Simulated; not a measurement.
# SnZn2P2S6, r2SCAN +U: a self-consistent calculation at fixed positions

Program: an electronic-structure code (development build), plane waves with its own PAW datasets. The cell is a known structure type with other elements put in, then strained and with its atoms displaced. It was generated, and needn't be a real material.

## Input

Lengths are in Å, energies in eV and positions fractional. Keys for the starting density, mixing and convergence are left out.

```yaml
crystal:
  lattice:
    - [6.249487, -0.037378, 0.06421]
    - [-3.157113, 5.4118, -0.013465]
    - [0.068862, 0.023083, 6.664932]
  atoms:
    - { symbol: Sn, position: [0.040069, 0.05628, 0.018353] }
    - { symbol: Zn, position: [0.313427, 0.631648, 0.388038] }
    - { symbol: Zn, position: [0.682235, 0.354083, 0.642837] }
    - { symbol: P, position: [0.309748, 0.65955, 0.905398] }
    - { symbol: P, position: [0.65775, 0.28705, 0.039884] }
    - { symbol: S, position: [0.176759, 0.326669, 0.782934] }
    - { symbol: S, position: [0.685658, 0.944925, 0.78747] }
    - { symbol: S, position: [0.128087, 0.801992, 0.765052] }
    - { symbol: S, position: [0.811996, 0.690833, 0.1981] }
    - { symbol: S, position: [0.267691, 0.105182, 0.266563] }
    - { symbol: S, position: [0.911299, 0.198381, 0.260803] }
kpoints:
  mp_grid: { grid: [4, 4, 3], shift: [0.0, 0.5, 0.0] }
magnetization:
  spin_polarized: false
scf:
  occupations: { method: fermi_dirac }
  lower_state_search: "off"
hamiltonian:
  pseudopotentials: { kind: paw }
  xc: r2scan
  hubbard:
    projectors: all-electron-ortho-atomic
    sites: [{ species: Zn, l: d, u_eff: 6.65 }]
basis:
  ecutwfc: 500
```

## Result

- Free energy: -19637.0068 eV per cell, -1785.1824 eV per atom (its zero depends on the PAW datasets)
- Energy extrapolated to zero smearing: -19636.9359 eV per cell
- Valence electrons: 84
- k-points at the start of the run: 24
- Spin: not polarised

Electrons near each atom are the smooth valence density's integral over a sphere (radii in Å: Sn 1.40, Zn 1.40, P 1.39, S 1.32). The spheres may overlap, only waves up to 11 Å⁻¹ are summed, and the values aren't ionic charges.

| Atom | Electrons |
|---|---|
| Sn 1 | 13.29 |
| Zn 2 | 10.69 |
| Zn 3 | 10.79 |
| P 4 | 5.18 |
| P 5 | 4.16 |
| S 6 | 5.83 |
| S 7 | 5.39 |
| S 8 | 5.54 |
| S 9 | 5.35 |
| S 10 | 5.50 |
| S 11 | 5.49 |

Eigenvalues of the Hubbard occupation matrices (for one spin):

- Zn 2 3d: 1.00 1.00 1.00 1.00 1.00
- Zn 3 3d: 1.00 1.00 1.00 1.00 1.00

Long-wave Fourier components of the smooth valence density, as its integral over the cell times exp(-iG·r), in electrons:

| h k l | d, Å | Re | Im |
|---|---|---|---|
| 0 0 1 | 6.664 | 7.55 | 1.24 |
| 1 -1 0 | 5.435 | 2.60 | 3.32 |
| 0 1 0 | 5.393 | 1.69 | -5.92 |
| 1 0 0 | 5.378 | 8.01 | -4.31 |
| 1 -1 1 | 4.242 | 19.0 | -6.24 |
| 1 0 1 | 4.230 | 6.77 | -3.33 |
| 0 1 1 | 4.207 | 20.0 | -5.23 |
| 1 -1 -1 | 4.182 | 8.40 | 6.25 |
| 0 1 -1 | 4.178 | 11.9 | -1.14 |
| 1 0 -1 | 4.142 | 20.0 | 3.57 |
| 0 0 2 | 3.332 | -6.43 | 1.29 |
| 1 -2 0 | 3.132 | 20.0 | 3.26 |
| 2 -1 0 | 3.124 | 24.5 | -1.93 |
| 1 1 0 | 3.100 | 21.8 | -3.18 |

This state isn't known to be the ground state.
